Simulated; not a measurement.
# Ba4Cd4Sb6, r2SCAN: a self-consistent calculation at fixed positions

Program: an electronic-structure code (development build), plane waves with its own PAW datasets. The cell is a slab in vacuum. It was generated, and needn't be a real material.

## Input

Lengths are in Å, energies in eV and positions fractional. Keys for the starting density, mixing and convergence are left out.

```yaml
crystal:
  lattice:
    - [4.510842, 0.0, 0.0]
    - [2.807404, -10.368429, 0.0]
    - [0.0, 0.0, 24.2030939]
  atoms:
    - { symbol: Ba, position: [0.071389, 0.313184, 0.50510019] }
    - { symbol: Ba, position: [0.386193, 0.637316, 0.60515544] }
    - { symbol: Ba, position: [0.245007, 0.936735, 0.45601258] }
    - { symbol: Ba, position: [0.161344, 0.018464, 0.64880523] }
    - { symbol: Cd, position: [0.878445, 0.630142, 0.46838674] }
    - { symbol: Cd, position: [0.543561, 0.226465, 0.64027815] }
    - { symbol: Cd, position: [0.408488, 0.646231, 0.35119477] }
    - { symbol: Cd, position: [0.585306, 0.336946, 0.39310657] }
    - { symbol: Sb, position: [0.746072, 0.835083, 0.55375943] }
    - { symbol: Sb, position: [0.634967, 0.10888, 0.53012887] }
    - { symbol: Sb, position: [0.053359, 0.189476, 0.36987686] }
    - { symbol: Sb, position: [0.804373, 0.796951, 0.35693155] }
    - { symbol: Sb, position: [0.989162, 0.403922, 0.63697322] }
    - { symbol: Sb, position: [0.405671, 0.514647, 0.46924867] }
kpoints:
  mp_grid: { grid: [4, 2, 1], shift: [0.5, 0.5, 0.0] }
magnetization:
  spin_polarized: false
scf:
  occupations: { method: gaussian, width: 0.0627 }
  lower_state_search: "off"
hamiltonian:
  pseudopotentials: { kind: paw }
  xc: r2scan
efield:
  axis: 3
  dipole_correction: true
basis:
  ecutwfc: 500
```

## Result

- Free energy: -95928.1313 eV per cell, -6852.0094 eV per atom (its zero depends on the PAW datasets)
- Energy extrapolated to zero smearing: -95928.1215 eV per cell
- Valence electrons: 210
- k-points at the start of the run: 4
- Spin: not polarised

Electrons near each atom are the smooth valence density's integral over a sphere (radii in Å: Ba 1.40, Cd 1.40, Sb 1.40). The spheres may overlap, only waves up to 11 Å⁻¹ are summed, and the values aren't ionic charges.

| Atom | Electrons |
|---|---|
| Ba 1 | 7.52 |
| Ba 2 | 7.40 |
| Ba 3 | 7.40 |
| Ba 4 | 7.37 |
| Cd 5 | 18.98 |
| Cd 6 | 18.84 |
| Cd 7 | 18.69 |
| Cd 8 | 18.99 |
| Sb 9 | 13.24 |
| Sb 10 | 13.24 |
| Sb 11 | 13.21 |
| Sb 12 | 13.11 |
| Sb 13 | 13.17 |
| Sb 14 | 13.50 |

Long-wave Fourier components of the smooth valence density, as its integral over the cell times exp(-iG·r), in electrons:

| h k l | d, Å | Re | Im |
|---|---|---|---|
| 0 0 1 | 24.203 | -164 | -11.8 |
| 0 0 2 | 12.101 | 61.2 | 17.6 |
| 0 1 0 | 10.368 | -22.4 | -8.60 |
| 0 1 1 | 9.531 | 40.7 | 16.6 |
| 0 1 -1 | 9.531 | -4.20 | -8.19 |
| 0 0 3 | 8.068 | 28.3 | -15.2 |
| 0 1 2 | 7.874 | -31.5 | -12.9 |
| 0 1 -2 | 7.874 | 15.0 | 26.2 |
| 0 1 3 | 6.367 | -0.04 | 3.13 |
| 0 1 -3 | 6.367 | -3.29 | -38.8 |
| 0 0 4 | 6.051 | -52.2 | 7.30 |
| 0 1 4 | 5.226 | 27.5 | 1.98 |
| 0 1 -4 | 5.226 | -15.7 | 43.2 |
| 0 2 0 | 5.184 | -30.9 | -15.7 |

This state isn't known to be the ground state.
